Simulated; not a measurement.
# Zr2Zn4, PBE: a self-consistent calculation at fixed positions

Program: an electronic-structure code (development build), plane waves with its own PAW datasets. The cell matches entry 1540924 of the Crystallography Open Database, at 1.010 times its volume per atom.

## Input

Lengths are in Å, energies in eV and positions fractional. Keys for the starting density, mixing and convergence are left out.

```yaml
crystal:
  lattice:
    - [0.0, 3.710933, 3.710933]
    - [3.710933, 0.0, 3.710933]
    - [3.710933, 3.710933, 0.0]
  atoms:
    - { symbol: Zr, position: [0.0, 0.0, 0.0] }
    - { symbol: Zr, position: [0.25, 0.25, 0.25] }
    - { symbol: Zn, position: [0.625, 0.625, 0.625] }
    - { symbol: Zn, position: [0.125, 0.625, 0.625] }
    - { symbol: Zn, position: [0.625, 0.625, 0.125] }
    - { symbol: Zn, position: [0.625, 0.125, 0.625] }
kpoints:
  mp_grid: { grid: [4, 4, 4], shift: [0.0, 0.0, 0.0] }
magnetization:
  spin_polarized: false
scf:
  occupations: { method: gaussian, width: 0.1662 }
  lower_state_search: "off"
hamiltonian:
  pseudopotentials: { kind: paw }
  xc: pbe
basis:
  ecutwfc: 420
```

## Result

- Free energy: -21645.5390 eV per cell, -3607.5898 eV per atom (its zero depends on the PAW datasets)
- Energy extrapolated to zero smearing: -21645.4799 eV per cell
- Valence electrons: 72
- k-points at the start of the run: 8
- Spin: not polarised

Electrons near each atom are the smooth valence density's integral over a sphere (radii in Å: Zr 1.40, Zn 1.40). The spheres may overlap, only waves up to 11 Å⁻¹ are summed, and the values aren't ionic charges.

| Atom | Electrons |
|---|---|
| Zr 1 | 9.99 |
| Zr 2 | 9.99 |
| Zn 3 | 11.43 |
| Zn 4 | 11.43 |
| Zn 5 | 11.43 |
| Zn 6 | 11.43 |

Long-wave Fourier components of the smooth valence density, as its integral over the cell times exp(-iG·r), in electrons:

| h k l | d, Å | Re | Im |
|---|---|---|---|
| 0 0 1 | 4.285 | -5.79 | 5.79 |
| 0 1 0 | 4.285 | -5.79 | 5.79 |
| 1 0 0 | 4.285 | -5.79 | 5.79 |
| 1 1 1 | 4.285 | -5.79 | -5.79 |
| 0 1 -1 | 2.624 | 9.79 | 0.00 |
| 1 0 -1 | 2.624 | 9.79 | 0.00 |
| 1 1 2 | 2.624 | 9.79 | 0.00 |
| 1 2 1 | 2.624 | 9.79 | 0.00 |
| 1 -1 0 | 2.624 | 9.79 | 0.00 |
| 2 1 1 | 2.624 | 9.79 | 0.00 |
| 0 1 2 | 2.238 | 13.7 | 13.7 |
| 0 2 1 | 2.238 | 13.7 | 13.7 |
| 1 0 2 | 2.238 | 13.7 | 13.7 |
| 1 1 -1 | 2.238 | 13.7 | -13.7 |

This state isn't known to be the ground state.
